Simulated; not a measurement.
# O8La4AuLi, r2SCAN: a self-consistent calculation at fixed positions

Program: an electronic-structure code (development build), plane waves with its own PAW datasets. The cell is a slab in vacuum. It was generated, and needn't be a real material.

## Input

Lengths are in Å, energies in eV and positions fractional. Keys for the starting density, mixing and convergence are left out.

```yaml
crystal:
  lattice:
    - [5.744182, 0.0, 0.0]
    - [2.840557, -6.185018, 0.0]
    - [0.0, 0.0, 14.942554]
  atoms:
    - { symbol: O, position: [0.7511, 0.996329, 0.238942] }
    - { symbol: O, position: [0.261692, 0.006611, 0.049949] }
    - { symbol: O, position: [0.238311, 0.001253, 0.234852] }
    - { symbol: O, position: [0.750987, 0.998033, 0.043734] }
    - { symbol: La, position: [0.13959, 0.703122, 0.332969] }
    - { symbol: La, position: [0.856105, 0.29916, 0.334285] }
    - { symbol: La, position: [0.347046, 0.2892, 0.145231] }
    - { symbol: La, position: [0.647871, 0.696654, 0.143721] }
    - { symbol: Au, position: [0.975912, 0.998034, 0.141986] }
    - { symbol: O, position: [0.985973, 0.514416, 0.240117] }
    - { symbol: O, position: [0.511391, 0.501875, 0.05142] }
    - { symbol: O, position: [0.998649, 0.497059, 0.051883] }
    - { symbol: O, position: [0.492347, 0.507748, 0.238028] }
    - { symbol: Li, position: [0.493161, 0.017609, 0.336094] }
kpoints:
  mp_grid: { grid: [4, 3, 1], shift: [0.0, 0.5, 0.0] }
magnetization:
  spin_polarized: false
scf:
  occupations: { method: fermi_dirac }
  lower_state_search: "off"
hamiltonian:
  pseudopotentials: { kind: paw }
  xc: r2scan
basis:
  ecutwfc: 500
```

## Result

- Free energy: -42978.2290 eV per cell, -3069.8735 eV per atom (its zero depends on the PAW datasets)
- Energy extrapolated to zero smearing: -42978.0338 eV per cell
- Valence electrons: 114
- k-points at the start of the run: 7
- Spin: not polarised

Electrons near each atom are the smooth valence density's integral over a sphere (radii in Å: O 0.95, La 1.40, Au 1.40, Li 1.40). The spheres may overlap, only waves up to 11 Å⁻¹ are summed, and the values aren't ionic charges.

| Atom | Electrons |
|---|---|
| O 1 | 5.71 |
| O 2 | 5.42 |
| O 3 | 5.65 |
| O 4 | 5.48 |
| La 5 | 8.20 |
| La 6 | 8.15 |
| La 7 | 8.22 |
| La 8 | 8.35 |
| Au 9 | 18.22 |
| O 10 | 5.74 |
| O 11 | 5.44 |
| O 12 | 5.44 |
| O 13 | 5.71 |
| Li 14 | 2.78 |

Long-wave Fourier components of the smooth valence density, as the integral over the cell of the density times exp(-iG·r), in electrons:

| h k l | d, Å | Re | Im |
|---|---|---|---|
| 0 0 1 | 14.943 | 37.5 | -82.1 |
| 0 0 2 | 7.471 | -22.2 | -33.4 |
| 0 1 0 | 6.185 | 9.45 | 0.43 |
| 0 1 1 | 5.715 | 9.17 | -6.61 |
| 0 1 -1 | 5.715 | 7.96 | 6.92 |
| 1 0 0 | 5.220 | 13.6 | 2.89 |
| 1 1 0 | 5.200 | 11.7 | 1.66 |
| 0 0 3 | 4.981 | -2.10 | -8.53 |
| 1 0 1 | 4.928 | 2.91 | -9.48 |
| 1 0 -1 | 4.928 | -0.76 | 13.0 |
| 1 1 1 | 4.911 | 2.66 | -9.34 |
| 1 1 -1 | 4.911 | -0.18 | 10.2 |
| 0 1 2 | 4.764 | -0.53 | -13.2 |
| 0 1 -2 | 4.764 | -1.21 | 11.4 |

This state isn't known to be the ground state.
